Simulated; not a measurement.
# TlC, PBE with spin-orbit coupling: a self-consistent calculation at fixed positions

Program: an electronic-structure code (development build), plane waves with its own PAW datasets. The cell is strained, with displaced atoms. It was generated, and needn't be a real material.

## Input

Lengths are in Å, energies in eV and positions fractional. Keys for the starting density, mixing and convergence are left out.

```yaml
crystal:
  lattice:
    - [3.874032, 0.010768, 0.021727]
    - [0.010768, 3.825652, -0.019925]
    - [0.021727, -0.019925, 3.965776]
  atoms:
    - { symbol: Tl, position: [0.034173, 0.029508, 0.963832] }
    - { symbol: C, position: [0.494745, 0.50525, 0.515616] }
kpoints:
  mp_grid: { grid: [5, 5, 5], shift: [0.0, 0.5, 0.5] }
magnetization:
  noncollinear: true
  spin_orbit: true
scf:
  occupations: { method: gaussian, width: 0.0247 }
hamiltonian:
  pseudopotentials: { kind: paw_fr }
  xc: pbe
basis:
  ecutwfc: 420
```

## Result

- Free energy: -11724.5078 eV per cell, -5862.2539 eV per atom (its zero depends on the PAW datasets)
- Energy extrapolated to zero smearing: -11724.5069 eV per cell
- Valence electrons: 17
- k-points at the start of the run: 63
- Spin: spinor wavefunctions, with every site's spin moment under 0.01 μB

Electrons near each atom are the smooth valence density's integral over a sphere (radii in Å: Tl 1.40, C 1.06). The spheres may overlap, only waves up to 11 Å⁻¹ are summed, and the values aren't ionic charges.

| Atom | Electrons |
|---|---|
| Tl 1 | 11.09 |
| C 2 | 2.94 |

Long-wave Fourier components of the smooth valence density, as its integral over the cell times exp(-iG·r), in electrons:

| h k l | d, Å | Re | Im |
|---|---|---|---|
| 0 0 1 | 3.965 | 5.72 | 2.24 |
| 1 0 0 | 3.874 | 5.64 | -1.92 |
| 0 1 0 | 3.825 | 5.64 | -1.48 |
| 1 0 1 | 2.787 | 8.27 | -0.05 |
| 0 1 -1 | 2.767 | 7.67 | -2.40 |
| 1 0 -1 | 2.756 | 7.53 | -2.42 |
| 0 1 1 | 2.739 | 8.07 | 0.01 |
| 1 1 0 | 2.730 | 7.57 | -2.41 |
| 1 -1 0 | 2.714 | 7.99 | -0.06 |
| 1 -1 1 | 2.256 | 3.35 | 0.97 |
| 1 1 1 | 2.249 | 3.37 | -0.69 |
| 1 1 -1 | 2.248 | 2.55 | -2.89 |
| 1 -1 -1 | 2.224 | 3.25 | -1.38 |
| 0 0 2 | 1.983 | 4.36 | 1.46 |

A later search on this cell and these settings reached a state 73 meV per atom lower, so the state above isn't the ground state.
